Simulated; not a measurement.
# TbP, a composed functional: a self-consistent calculation at fixed positions

Program: an electronic-structure code (development build), plane waves with its own PAW datasets. The cell is strained, with displaced atoms. It was generated, and needn't be a real material.

## Input

Lengths are in Å, energies in eV and positions fractional. Keys for the starting density, mixing and convergence are left out.

```yaml
crystal:
  lattice:
    - [-0.000715, 2.828566, 2.828628]
    - [2.827936, -5.0e-06, 2.827918]
    - [2.828347, 2.828268, -0.000417]
  atoms:
    - { symbol: Tb, position: [0.977824, 0.033856, 0.013924], spin: 6.0 }
    - { symbol: P, position: [0.426885, 0.560928, 0.515103], spin: 0.0 }
kpoints:
  mp_grid: { grid: [6, 6, 6], shift: [0, 0, 0] }
magnetization:
  spin_polarized: true
scf:
  occupations: { method: gaussian, width: 0.1402 }
hamiltonian:
  pseudopotentials: { kind: paw }
  xc: { exchange: pbesol, correlation: pbesol, exx: { coeff: 0.433 } }
basis:
  ecutwfc: 420
```

## Result

- Free energy: -10641.8558 eV per cell, -5320.9279 eV per atom (its zero depends on the PAW datasets)
- Energy extrapolated to zero smearing: -10641.8558 eV per cell
- Valence electrons: 24
- k-points at the start of the run: 112
- Spin: collinear
- Total spin moment of the cell: about 6.0 μB

Electrons near each atom are the smooth valence density's integral over a sphere (radii in Å: Tb 1.40, P 1.39). The spheres may overlap, only waves up to 11 Å⁻¹ are summed, and the values aren't ionic charges. The spin moments are the program's own, from other spheres that don't overlap.

| Atom | Electrons | Spin moment, μB |
|---|---|---|
| Tb 1 | 16.65 | 6.02 |
| P 2 | 4.74 | -0.07 |

Long-wave Fourier components of the smooth valence density, as its integral over the cell times exp(-iG·r), in electrons:

| h k l | d, Å | Re | Im |
|---|---|---|---|
| 1 0 0 | 3.267 | 10.1 | 0.68 |
| 0 0 1 | 3.266 | 9.93 | -0.85 |
| 0 1 0 | 3.266 | 9.85 | -1.73 |
| 1 1 1 | 3.266 | 9.80 | -1.92 |
| 0 1 1 | 2.829 | 11.9 | -3.99 |
| 1 1 0 | 2.829 | 12.5 | -0.66 |
| 1 0 1 | 2.828 | 12.4 | 1.18 |
| 1 0 -1 | 2.000 | 7.64 | 1.86 |
| 1 -1 0 | 2.000 | 7.31 | 2.83 |
| 2 1 1 | 2.000 | 7.84 | -0.04 |
| 1 1 2 | 2.000 | 7.62 | -1.89 |
| 0 1 -1 | 2.000 | 7.79 | -1.03 |
| 1 2 1 | 2.000 | 7.32 | -2.88 |
| 1 -1 -1 | 1.706 | 5.48 | 2.62 |

This state isn't known to be the ground state. An open f shell has many self-consistent states, and a run often ends in a higher one.
